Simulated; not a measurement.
# Se8Li4Rb4Na, a composed functional: a self-consistent calculation at fixed positions

Program: an electronic-structure code (development build), plane waves with its own PAW datasets. The cell is a crystal's, with a point defect. It was generated, and needn't be a real material.

## Input

Lengths are in Å, energies in eV and positions fractional. Keys for the starting density, mixing and convergence are left out.

```yaml
crystal:
  lattice:
    - [8.01724, -0.091124, 0.0589]
    - [-4.087536, 6.899903, -0.032118]
    - [4.091062, -2.333275, 7.608105]
  atoms:
    - { symbol: Se, position: [0.278589, 0.239524, 0.698743] }
    - { symbol: Se, position: [0.277558, 0.73816, 0.709305] }
    - { symbol: Se, position: [0.776193, 0.235248, 0.686648] }
    - { symbol: Se, position: [0.763575, 0.741708, 0.695132] }
    - { symbol: Se, position: [0.225375, 0.278019, 0.31013] }
    - { symbol: Se, position: [0.23214, 0.762833, 0.321905] }
    - { symbol: Se, position: [0.717101, 0.275845, 0.298838] }
    - { symbol: Se, position: [0.751913, 0.75534, 0.309454] }
    - { symbol: Li, position: [0.999868, 0.975026, 0.49285] }
    - { symbol: Li, position: [0.020951, 0.515829, 0.49863] }
    - { symbol: Li, position: [0.510475, 0.015223, 0.509992] }
    - { symbol: Li, position: [0.507797, 0.49632, 0.495336] }
    - { symbol: Rb, position: [0.018392, 0.022532, 0.003991] }
    - { symbol: Rb, position: [0.018491, 0.515365, 0.997865] }
    - { symbol: Rb, position: [0.524071, 0.027005, 0.998105] }
    - { symbol: Rb, position: [0.488932, 0.519164, 0.021195] }
    - { symbol: Na, position: [0.361711, 0.15503, 0.414428] }
kpoints:
  mp_grid: { grid: [3, 3, 3], shift: [0.0, 0.5, 0.5] }
magnetization:
  spin_polarized: false
scf:
  occupations: { method: fermi_dirac }
  lower_state_search: "off"
hamiltonian:
  pseudopotentials: { kind: paw }
  xc: { exchange: r2scan, correlation: pbe }
basis:
  ecutwfc: 500
```

## Result

- Free energy: -59249.0437 eV per cell, -3485.2379 eV per atom (its zero depends on the PAW datasets)
- Energy extrapolated to zero smearing: -59248.6770 eV per cell
- Valence electrons: 185
- k-points at the start of the run: 14
- Spin: not polarised

Electrons near each atom are the smooth valence density's integral over a sphere (radii in Å: Se 1.40, Li 1.40, Rb 1.40, Na 1.40). The spheres may overlap, only waves up to 11 Å⁻¹ are summed, and the values aren't ionic charges.

| Atom | Electrons |
|---|---|
| Se 1 | 15.07 |
| Se 2 | 14.84 |
| Se 3 | 14.81 |
| Se 4 | 14.83 |
| Se 5 | 15.00 |
| Se 6 | 15.00 |
| Se 7 | 15.03 |
| Se 8 | 14.85 |
| Li 9 | 2.75 |
| Li 10 | 2.66 |
| Li 11 | 2.63 |
| Li 12 | 2.81 |
| Rb 13 | 7.53 |
| Rb 14 | 7.54 |
| Rb 15 | 7.55 |
| Rb 16 | 7.53 |
| Na 17 | 9.25 |

Long-wave Fourier components of the smooth valence density, as its integral over the cell times exp(-iG·r), in electrons:

| h k l | d, Å | Re | Im |
|---|---|---|---|
| 0 0 1 | 7.577 | -28.7 | -4.42 |
| 1 -1 1 | 6.705 | -10.9 | 6.46 |
| 0 1 0 | 6.560 | 1.67 | -6.82 |
| 1 0 0 | 6.537 | -5.73 | -7.36 |
| 1 -1 0 | 5.919 | 2.82 | -8.08 |
| 1 0 1 | 5.900 | 2.10 | 4.84 |
| 0 1 -1 | 5.870 | 1.07 | 2.33 |
| 1 -1 2 | 4.438 | 8.96 | -1.99 |
| 0 1 1 | 4.373 | -7.02 | 5.94 |
| 1 0 -1 | 4.348 | 5.59 | 3.11 |
| 1 -2 1 | 4.009 | -6.62 | 1.86 |
| 2 -1 1 | 4.008 | 7.07 | -12.9 |
| 1 1 0 | 3.931 | -7.01 | 4.63 |
| 1 0 2 | 3.810 | 9.87 | -4.82 |

This state isn't known to be the ground state.
